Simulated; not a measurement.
# Cr2P2, PBE: a self-consistent calculation at fixed positions

Program: an electronic-structure code (development build), plane waves with its own PAW datasets. The cell is a known structure type with other elements put in, at an estimated volume. It was generated, and needn't be a real material.

## Input

Lengths are in Å, energies in eV and positions fractional. Keys for the starting density, mixing and convergence are left out.

```yaml
crystal:
  lattice:
    - [2.73906207, 2.73906207, 0.0]
    - [-2.73906207, 2.73906207, 0.0]
    - [0.0, 0.0, 5.47812415]
  atoms:
    - { symbol: Cr, position: [0.0, 0.0, 0.0], spin: 3.0 }
    - { symbol: Cr, position: [0.5, 0.5, 0.5], spin: 3.0 }
    - { symbol: P, position: [0.5, 0.0, 0.25] }
    - { symbol: P, position: [0.0, 0.5, 0.75] }
kpoints:
  mp_grid: { grid: [5, 5, 4], shift: [0.5, 0.5, 0.5] }
magnetization:
  spin_polarized: true
scf:
  occupations: { method: fermi_dirac, width: 0.0102 }
hamiltonian:
  pseudopotentials: { kind: paw }
  xc: pbe
basis:
  ecutwfc: 420
```

## Result

- Free energy: -8266.5561 eV per cell, -2066.6390 eV per atom (its zero depends on the PAW datasets)
- Energy extrapolated to zero smearing: -8266.5560 eV per cell
- Valence electrons: 38
- k-points at the start of the run: 12
- Spin: collinear
- Total spin moment of the cell: about 6.0 μB

Electrons near each atom are the smooth valence density's integral over a sphere (radii in Å: Cr 1.40, P 1.39). The spheres may overlap, only waves up to 11 Å⁻¹ are summed, and the values aren't ionic charges. The spin moments are the program's own, from other spheres that don't overlap.

| Atom | Electrons | Spin moment, μB |
|---|---|---|
| Cr 1 | 13.30 | 2.77 |
| Cr 2 | 13.30 | 2.77 |
| P 3 | 4.71 | -0.20 |
| P 4 | 4.71 | -0.20 |

Long-wave Fourier components of the smooth valence density, as the integral over the cell of the density times exp(-iG·r), in electrons:

| h k l | d, Å | Re | Im |
|---|---|---|---|
| 1 0 1 | 3.163 | 19.3 | 4.06 |
| 1 0 -1 | 3.163 | 19.3 | -4.06 |
| 0 1 1 | 3.163 | 19.3 | -4.06 |
| 0 1 -1 | 3.163 | 19.3 | 4.06 |
| 0 0 2 | 2.739 | 14.7 | 0.00 |
| 1 -1 0 | 2.739 | 14.7 | 0.00 |
| 1 1 0 | 2.739 | 14.7 | 0.00 |
| 1 -1 2 | 1.937 | 13.3 | 0.00 |
| 1 -1 -2 | 1.937 | 13.3 | 0.00 |
| 1 1 2 | 1.937 | 13.3 | 0.00 |
| 1 1 -2 | 1.937 | 13.3 | 0.00 |
| 0 2 0 | 1.937 | 13.3 | 0.00 |
| 2 0 0 | 1.937 | 13.3 | 0.00 |
| 0 1 3 | 1.652 | 10.4 | -0.29 |

This state isn't known to be the ground state.
